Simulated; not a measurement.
# Ba2Cd2Sb2F2, PBE with spin-orbit coupling: a self-consistent calculation at fixed positions

Program: an electronic-structure code (development build), plane waves with its own PAW datasets. The cell is a known structure type with other elements put in, at an estimated volume, with no exact symmetry. It was generated, and needn't be a real material.

## Input

Lengths are in Å, energies in eV and positions fractional. Keys for the starting density, mixing and convergence are left out.

```yaml
crystal:
  lattice:
    - [4.47916672, -0.01989013, 0.08808473]
    - [-0.01989013, 4.49184908, 0.04457205]
    - [0.18735665, 0.09480447, 10.01280363]
  atoms:
    - { symbol: Ba, position: [0.242879, 0.257105, 0.35443] }
    - { symbol: Ba, position: [0.741577, 0.771156, 0.634986] }
    - { symbol: Cd, position: [0.250629, 0.740527, 0.9916] }
    - { symbol: Cd, position: [0.739032, 0.261915, 0.002259] }
    - { symbol: Sb, position: [0.241591, 0.265187, 0.807064] }
    - { symbol: Sb, position: [0.796517, 0.71178, 0.201806] }
    - { symbol: F, position: [0.266717, 0.713015, 0.503899] }
    - { symbol: F, position: [0.735977, 0.241323, 0.499983] }
kpoints:
  mp_grid: { grid: [4, 4, 2], shift: [0.0, 0.0, 0.0] }
magnetization:
  noncollinear: true
  spin_orbit: true
scf:
  occupations: { method: cold, width: 0.1358 }
hamiltonian:
  pseudopotentials: { kind: paw_fr }
  xc: pbe
basis:
  ecutwfc: 420
```

## Result

- Free energy: -43021.8084 eV per cell, -5377.7260 eV per atom (its zero depends on the PAW datasets)
- Energy extrapolated to zero smearing: -43021.8084 eV per cell
- Valence electrons: 104
- k-points at the start of the run: 20
- Spin: spinor wavefunctions, with every site's spin moment under 0.01 μB

Electrons near each atom are the smooth valence density's integral over a sphere (radii in Å: Ba 1.40, Cd 1.40, Sb 1.40, F 0.96). The spheres may overlap, only waves up to 11 Å⁻¹ are summed, and the values aren't ionic charges.

| Atom | Electrons |
|---|---|
| Ba 1 | 7.39 |
| Ba 2 | 7.38 |
| Cd 3 | 18.72 |
| Cd 4 | 18.71 |
| Sb 5 | 13.20 |
| Sb 6 | 13.20 |
| F 7 | 6.71 |
| F 8 | 6.71 |

Long-wave Fourier components of the smooth valence density, as its integral over the cell times exp(-iG·r), in electrons:

| h k l | d, Å | Re | Im |
|---|---|---|---|
| 0 0 1 | 10.006 | 22.5 | 0.25 |
| 0 0 2 | 5.003 | 25.2 | 1.89 |
| 0 1 0 | 4.491 | -6.71 | -0.47 |
| 1 0 0 | 4.477 | 1.46 | -0.50 |
| 1 0 1 | 4.146 | 14.8 | -3.97 |
| 0 1 1 | 4.128 | 8.72 | 1.45 |
| 0 1 -1 | 4.067 | -13.7 | -2.92 |
| 1 0 -1 | 4.029 | -12.2 | 1.88 |
| 1 0 2 | 3.402 | 16.8 | -0.55 |
| 0 1 2 | 3.375 | 17.9 | -0.15 |
| 0 0 3 | 3.335 | 7.89 | 4.18 |
| 0 1 -2 | 3.310 | -18.3 | -0.15 |
| 1 0 -2 | 3.274 | -25.7 | 1.04 |
| 1 -1 0 | 3.186 | -14.1 | -1.74 |

This state isn't known to be the ground state.
